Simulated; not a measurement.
# ClLuO4Bi2, BLYP: a self-consistent calculation at fixed positions

Program: an electronic-structure code (development build), plane waves with its own PAW datasets. The cell is strained, with displaced atoms. It was generated, and needn't be a real material.

## Input

Lengths are in Å, energies in eV and positions fractional. Keys for the starting density, mixing and convergence are left out.

```yaml
crystal:
  lattice:
    - [3.895993, 0.030819, 0.121024]
    - [0.030819, 3.884228, -0.119779]
    - [0.280339, -0.277453, 9.159369]
  atoms:
    - { symbol: Cl, position: [0.970995, 0.991727, 0.504263] }
    - { symbol: Lu, position: [0.999753, 0.992181, 0.003551] }
    - { symbol: O, position: [0.494495, 0.977163, 0.83471] }
    - { symbol: O, position: [0.001885, 0.482566, 0.845964] }
    - { symbol: O, position: [0.51463, 0.013968, 0.157443] }
    - { symbol: O, position: [0.985506, 0.493814, 0.152507] }
    - { symbol: Bi, position: [0.497318, 0.499923, 0.721203] }
    - { symbol: Bi, position: [0.512519, 0.50895, 0.279755] }
kpoints:
  mp_grid: { grid: [5, 5, 2], shift: [0.0, 0.5, 0.0] }
magnetization:
  spin_polarized: false
scf:
  occupations: { method: gaussian, width: 0.015 }
  lower_state_search: "off"
hamiltonian:
  pseudopotentials: { kind: paw }
  xc: blyp
basis:
  ecutwfc: 420
```

## Result

- Free energy: -42974.3714 eV per cell, -5371.7964 eV per atom (its zero depends on the PAW datasets)
- Energy extrapolated to zero smearing: -42974.3714 eV per cell
- Valence electrons: 86
- k-points at the start of the run: 26
- Spin: not polarised

Electrons near each atom are the smooth valence density's integral over a sphere (radii in Å: Cl 1.28, Lu 1.40, O 0.95, Bi 1.40). The spheres may overlap, only waves up to 11 Å⁻¹ are summed, and the values aren't ionic charges.

| Atom | Electrons |
|---|---|
| Cl 1 | 6.20 |
| Lu 2 | 22.81 |
| O 3 | 5.72 |
| O 4 | 5.69 |
| O 5 | 5.71 |
| O 6 | 5.71 |
| Bi 7 | 12.78 |
| Bi 8 | 12.74 |

Long-wave Fourier components of the smooth valence density, as its integral over the cell times exp(-iG·r), in electrons:

| h k l | d, Å | Re | Im |
|---|---|---|---|
| 0 0 1 | 9.133 | 25.0 | -0.12 |
| 0 0 2 | 4.566 | -2.86 | -1.35 |
| 1 0 0 | 3.890 | 4.68 | 2.19 |
| 0 1 0 | 3.878 | 4.67 | 1.26 |
| 1 0 1 | 3.662 | 20.3 | -0.95 |
| 0 1 -1 | 3.652 | 17.7 | 0.54 |
| 1 0 -1 | 3.501 | 16.5 | -0.01 |
| 0 1 1 | 3.493 | 17.2 | 0.08 |
| 1 0 2 | 3.057 | 37.4 | -0.82 |
| 0 1 -2 | 3.051 | 35.8 | 1.93 |
| 0 0 3 | 3.044 | 4.07 | -1.75 |
| 1 0 -2 | 2.874 | 34.0 | 0.83 |
| 0 1 2 | 2.870 | 32.3 | -0.45 |
| 1 1 0 | 2.772 | 16.7 | -0.24 |

This state isn't known to be the ground state.
